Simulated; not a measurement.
# Al2Cl2, PBE: a self-consistent calculation at fixed positions

Program: an electronic-structure code (development build), plane waves with its own PAW datasets. The cell is a known structure type with other elements put in, at an estimated volume. It was generated, and needn't be a real material.

## Input

Lengths are in Å, energies in eV and positions fractional. Keys for the starting density, mixing and convergence are left out.

```yaml
crystal:
  lattice:
    - [4.041426, 0.0, 0.0]
    - [2.020713, -5.613595, 0.0]
    - [0.0, 0.0, -4.286086]
  atoms:
    - { symbol: Al, position: [0.386, 0.228, 0.75] }
    - { symbol: Al, position: [0.614, 0.772, 0.25] }
    - { symbol: Cl, position: [0.16, 0.68, 0.75] }
    - { symbol: Cl, position: [0.84, 0.32, 0.25] }
kpoints:
  mp_grid: { grid: [5, 3, 4], shift: [0.5, 0.0, 0.5] }
magnetization:
  spin_polarized: false
scf:
  occupations: { method: gaussian, width: 0.1109 }
  lower_state_search: "off"
hamiltonian:
  pseudopotentials: { kind: paw }
  xc: pbe
basis:
  ecutwfc: 420
```

## Result

- Free energy: -3235.5299 eV per cell, -808.8825 eV per atom (its zero depends on the PAW datasets)
- Energy extrapolated to zero smearing: -3235.5299 eV per cell
- Valence electrons: 20
- k-points at the start of the run: 16
- Spin: not polarised

Electrons near each atom are the smooth valence density's integral over a sphere (radii in Å: Al 1.40, Cl 1.28). The spheres may overlap, only waves up to 11 Å⁻¹ are summed, and the values aren't ionic charges.

| Atom | Electrons |
|---|---|
| Al 1 | 1.65 |
| Al 2 | 1.65 |
| Cl 3 | 6.19 |
| Cl 4 | 6.19 |

Long-wave Fourier components of the smooth valence density, as the integral over the cell of the density times exp(-iG·r), in electrons:

| h k l | d, Å | Re | Im |
|---|---|---|---|
| 0 1 0 | 5.614 | -4.27 | 0.00 |
| 1 0 0 | 3.803 | 3.35 | 0.00 |
| 1 1 0 | 3.803 | 3.35 | 0.00 |
| 0 1 1 | 3.407 | -6.05 | 0.00 |
| 0 1 -1 | 3.407 | 6.05 | 0.00 |
| 1 0 1 | 2.845 | 5.94 | 0.00 |
| 1 0 -1 | 2.845 | -5.94 | 0.00 |
| 1 1 1 | 2.845 | -5.94 | 0.00 |
| 1 1 -1 | 2.845 | 5.94 | 0.00 |
| 0 2 0 | 2.807 | -4.43 | 0.00 |
| 1 2 0 | 2.746 | -5.91 | 0.00 |
| 1 -1 0 | 2.746 | -5.91 | 0.00 |
| 0 2 1 | 2.348 | 3.58 | 0.00 |
| 0 2 -1 | 2.348 | -3.58 | 0.00 |

This state isn't known to be the ground state.
